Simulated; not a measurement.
# K4Ag2As2, a composed functional: a self-consistent calculation at fixed positions

Program: an electronic-structure code (development build), plane waves with its own PAW datasets. The cell is strained, with displaced atoms. It was generated, and needn't be a real material.

## Input

Lengths are in Å, energies in eV and positions fractional. Keys for the starting density, mixing and convergence are left out.

```yaml
crystal:
  lattice:
    - [4.984278, 3.950057, -0.015563]
    - [4.989712, -3.956932, -0.013886]
    - [0.017693, 0.001275, -6.042517]
  atoms:
    - { symbol: K, position: [0.669937, 0.958734, 0.74189] }
    - { symbol: K, position: [0.299489, 0.026757, 0.231026] }
    - { symbol: K, position: [0.955433, 0.700913, 0.230752] }
    - { symbol: K, position: [0.027414, 0.31916, 0.718316] }
    - { symbol: Ag, position: [0.541866, 0.506677, 0.003722] }
    - { symbol: Ag, position: [0.466171, 0.47228, 0.497501] }
    - { symbol: As, position: [0.241934, 0.755216, 0.727639] }
    - { symbol: As, position: [0.765933, 0.239396, 0.264429] }
kpoints:
  mp_grid: { grid: [3, 3, 3], shift: [0.5, 0.5, 0.0] }
magnetization:
  spin_polarized: false
scf:
  occupations: { method: fermi_dirac }
  lower_state_search: "off"
hamiltonian:
  pseudopotentials: { kind: paw }
  xc: { exchange: r2scan, correlation: pbesol }
basis:
  ecutwfc: 500
```

## Result

- Free energy: -31152.3883 eV per cell, -3894.0485 eV per atom (its zero depends on the PAW datasets)
- Energy extrapolated to zero smearing: -31152.3883 eV per cell
- Valence electrons: 104
- k-points at the start of the run: 14
- Spin: not polarised

Electrons near each atom are the smooth valence density's integral over a sphere (radii in Å: K 1.40, Ag 1.40, As 1.40). The spheres may overlap, only waves up to 11 Å⁻¹ are summed, and the values aren't ionic charges.

| Atom | Electrons |
|---|---|
| K 1 | 7.85 |
| K 2 | 7.84 |
| K 3 | 7.85 |
| K 4 | 7.85 |
| Ag 5 | 18.07 |
| Ag 6 | 18.14 |
| As 7 | 14.09 |
| As 8 | 14.12 |

Long-wave Fourier components of the smooth valence density, as the integral over the cell of the density times exp(-iG·r), in electrons:

| h k l | d, Å | Re | Im |
|---|---|---|---|
| 0 1 0 | 6.200 | -23.4 | -1.21 |
| 1 0 0 | 6.192 | -22.5 | 1.00 |
| 0 0 1 | 6.042 | -3.23 | -0.78 |
| 1 1 0 | 4.987 | 40.8 | -0.02 |
| 0 1 1 | 4.335 | -15.1 | 3.82 |
| 1 0 1 | 4.333 | 15.0 | 6.25 |
| 0 1 -1 | 4.320 | 15.8 | 5.09 |
| 1 0 -1 | 4.316 | -16.2 | 8.44 |
| 1 -1 0 | 3.954 | 1.45 | -2.02 |
| 1 1 1 | 3.857 | -2.55 | -11.2 |
| 1 1 -1 | 3.835 | -1.66 | -7.11 |
| 1 -1 1 | 3.309 | -16.2 | -8.50 |
| 1 -1 -1 | 3.308 | 21.0 | -3.78 |
| 0 2 0 | 3.100 | 6.47 | 4.46 |

This state isn't known to be the ground state.
